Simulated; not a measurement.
# Si8Cr8, r2SCAN: a self-consistent calculation at fixed positions

Program: an electronic-structure code (development build), plane waves with its own PAW datasets. The cell is a slab in vacuum. It was generated, and needn't be a real material.

## Input

Lengths are in Å, energies in eV and positions fractional. Keys for the starting density, mixing and convergence are left out.

```yaml
crystal:
  lattice:
    - [3.280055, 0.0, 0.0]
    - [-0.030794, 5.404097, 0.0]
    - [0.0, 0.0, 20.400029]
  atoms:
    - { symbol: Si, position: [0.499566, 0.98749, 0.046866] }
    - { symbol: Si, position: [0.008649, 0.998087, 0.188829] }
    - { symbol: Si, position: [0.49662, 0.984701, 0.326924] }
    - { symbol: Si, position: [0.0126, 0.997397, 0.464893] }
    - { symbol: Si, position: [0.003678, 0.506128, 0.09273] }
    - { symbol: Si, position: [0.489338, 0.497636, 0.23193] }
    - { symbol: Si, position: [0.018092, 0.502867, 0.370805] }
    - { symbol: Si, position: [0.49212, 0.498579, 0.513107] }
    - { symbol: Cr, position: [0.51566, 0.391155, 0.046898] }
    - { symbol: Cr, position: [0.007774, 0.386884, 0.186806] }
    - { symbol: Cr, position: [0.488667, 0.388913, 0.327334] }
    - { symbol: Cr, position: [0.998389, 0.374961, 0.467868] }
    - { symbol: Cr, position: [0.004146, 0.886758, 0.092479] }
    - { symbol: Cr, position: [0.504143, 0.883634, 0.232944] }
    - { symbol: Cr, position: [0.000223, 0.878706, 0.371293] }
    - { symbol: Cr, position: [0.484832, 0.876032, 0.513314] }
kpoints:
  mp_grid: { grid: [6, 4, 1], shift: [0.0, 0.5, 0.0] }
magnetization:
  spin_polarized: false
scf:
  occupations: { method: gaussian, width: 0.1197 }
  lower_state_search: "off"
hamiltonian:
  pseudopotentials: { kind: paw }
  xc: r2scan
basis:
  ecutwfc: 500
```

## Result

- Free energy: -32132.2579 eV per cell, -2008.2661 eV per atom (its zero depends on the PAW datasets)
- Energy extrapolated to zero smearing: -32132.2075 eV per cell
- Valence electrons: 144
- k-points at the start of the run: 12
- Spin: not polarised

Electrons near each atom are the smooth valence density's integral over a sphere (radii in Å: Si 1.40, Cr 1.40). The spheres may overlap, only waves up to 11 Å⁻¹ are summed, and the values aren't ionic charges.

| Atom | Electrons |
|---|---|
| Si 1 | 4.52 |
| Si 2 | 5.11 |
| Si 3 | 5.20 |
| Si 4 | 5.11 |
| Si 5 | 5.21 |
| Si 6 | 5.19 |
| Si 7 | 5.27 |
| Si 8 | 4.56 |
| Cr 9 | 14.00 |
| Cr 10 | 14.60 |
| Cr 11 | 14.55 |
| Cr 12 | 14.54 |
| Cr 13 | 14.66 |
| Cr 14 | 14.67 |
| Cr 15 | 14.72 |
| Cr 16 | 14.06 |

Long-wave Fourier components of the smooth valence density, as the integral over the cell of the density times exp(-iG·r), in electrons:

| h k l | d, Å | Re | Im |
|---|---|---|---|
| 0 0 1 | 20.400 | -15.0 | -79.7 |
| 0 0 2 | 10.200 | 14.3 | -5.81 |
| 0 0 3 | 6.800 | -13.2 | -21.0 |
| 0 1 0 | 5.404 | -0.86 | 1.64 |
| 0 1 1 | 5.224 | -3.93 | -3.83 |
| 0 1 -1 | 5.224 | -3.99 | -6.06 |
| 0 0 4 | 5.100 | 12.6 | -12.6 |
| 0 1 2 | 4.775 | 1.02 | -2.26 |
| 0 1 -2 | 4.775 | -2.54 | 0.37 |
| 0 1 3 | 4.231 | -6.87 | -1.02 |
| 0 1 -3 | 4.231 | -0.94 | -5.81 |
| 0 0 5 | 4.080 | -12.4 | -8.12 |
| 0 1 4 | 3.709 | 2.40 | -6.56 |
| 0 1 -4 | 3.709 | -8.30 | -1.02 |

This state isn't known to be the ground state. Spin polarisation was switched off, and a magnetic state may lie much lower.
